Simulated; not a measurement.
# Sn4C4H2Li2, PBEsol: a self-consistent calculation at fixed positions

Program: an electronic-structure code (development build), plane waves with its own PAW datasets. The cell is a known structure type with other elements put in, then strained and with its atoms displaced. It was generated, and needn't be a real material.

## Input

Lengths are in Å, energies in eV and positions fractional. Keys for the starting density, mixing and convergence are left out.

```yaml
crystal:
  lattice:
    - [3.928857, 0.030194, 0.009554]
    - [1.182221, 5.796678, -0.078017]
    - [0.554373, 1.864334, 8.60296]
  atoms:
    - { symbol: Sn, position: [0.894513, 0.813605, 0.724247] }
    - { symbol: Sn, position: [0.108756, 0.183967, 0.282247] }
    - { symbol: Sn, position: [0.59056, 0.259377, 0.647597] }
    - { symbol: Sn, position: [0.401754, 0.730602, 0.355232] }
    - { symbol: C, position: [0.810216, 0.055352, 0.752701] }
    - { symbol: C, position: [0.198688, 0.938473, 0.245605] }
    - { symbol: C, position: [0.907465, 0.106882, 0.931558] }
    - { symbol: C, position: [0.077583, 0.888724, 0.06984] }
    - { symbol: H, position: [0.865011, 0.321493, 0.946521] }
    - { symbol: H, position: [0.139975, 0.681013, 0.054681] }
    - { symbol: Li, position: [0.449324, 0.682594, 0.620217] }
    - { symbol: Li, position: [0.548765, 0.323094, 0.376697] }
kpoints:
  mp_grid: { grid: [5, 3, 2], shift: [0.5, 0.5, 0.0] }
magnetization:
  spin_polarized: false
scf:
  occupations: { method: fermi_dirac }
  lower_state_search: "off"
hamiltonian:
  pseudopotentials: { kind: paw }
  xc: pbesol
basis:
  ecutwfc: 420
```

## Result

- Free energy: -25183.2369 eV per cell, -2098.6031 eV per atom (its zero depends on the PAW datasets)
- Energy extrapolated to zero smearing: -25183.1874 eV per cell
- Valence electrons: 80
- k-points at the start of the run: 16
- Spin: not polarised

Electrons near each atom are the smooth valence density's integral over a sphere (radii in Å: Sn 1.40, C 1.06, H 0.66, Li 1.40). The spheres may overlap, only waves up to 11 Å⁻¹ are summed, and the values aren't ionic charges.

| Atom | Electrons |
|---|---|
| Sn 1 | 13.62 |
| Sn 2 | 13.48 |
| Sn 3 | 13.48 |
| Sn 4 | 13.49 |
| C 5 | 5.85 |
| C 6 | 5.63 |
| C 7 | 3.68 |
| C 8 | 3.71 |
| H 9 | 0.66 |
| H 10 | 0.70 |
| Li 11 | 3.55 |
| Li 12 | 3.61 |

Long-wave Fourier components of the smooth valence density, as its integral over the cell times exp(-iG·r), in electrons:

| h k l | d, Å | Re | Im |
|---|---|---|---|
| 0 0 1 | 8.627 | -15.7 | 0.15 |
| 0 1 0 | 5.674 | 16.0 | 0.24 |
| 0 1 1 | 5.240 | 4.43 | 0.85 |
| 0 1 -1 | 4.361 | 5.97 | -0.21 |
| 0 0 2 | 4.313 | -25.9 | 0.79 |
| 1 0 0 | 3.842 | 2.65 | -0.43 |
| 0 1 2 | 3.816 | -14.5 | -0.37 |
| 1 0 1 | 3.543 | -11.0 | 0.76 |
| 1 1 0 | 3.522 | 19.1 | 0.91 |
| 1 0 -1 | 3.478 | 39.4 | 0.71 |
| 1 1 1 | 3.441 | -32.7 | -0.21 |
| 0 1 -2 | 3.147 | -4.82 | 0.35 |
| 1 1 -1 | 3.106 | 24.7 | 0.81 |
| 1 1 2 | 2.946 | 17.3 | 0.07 |

This state isn't known to be the ground state.
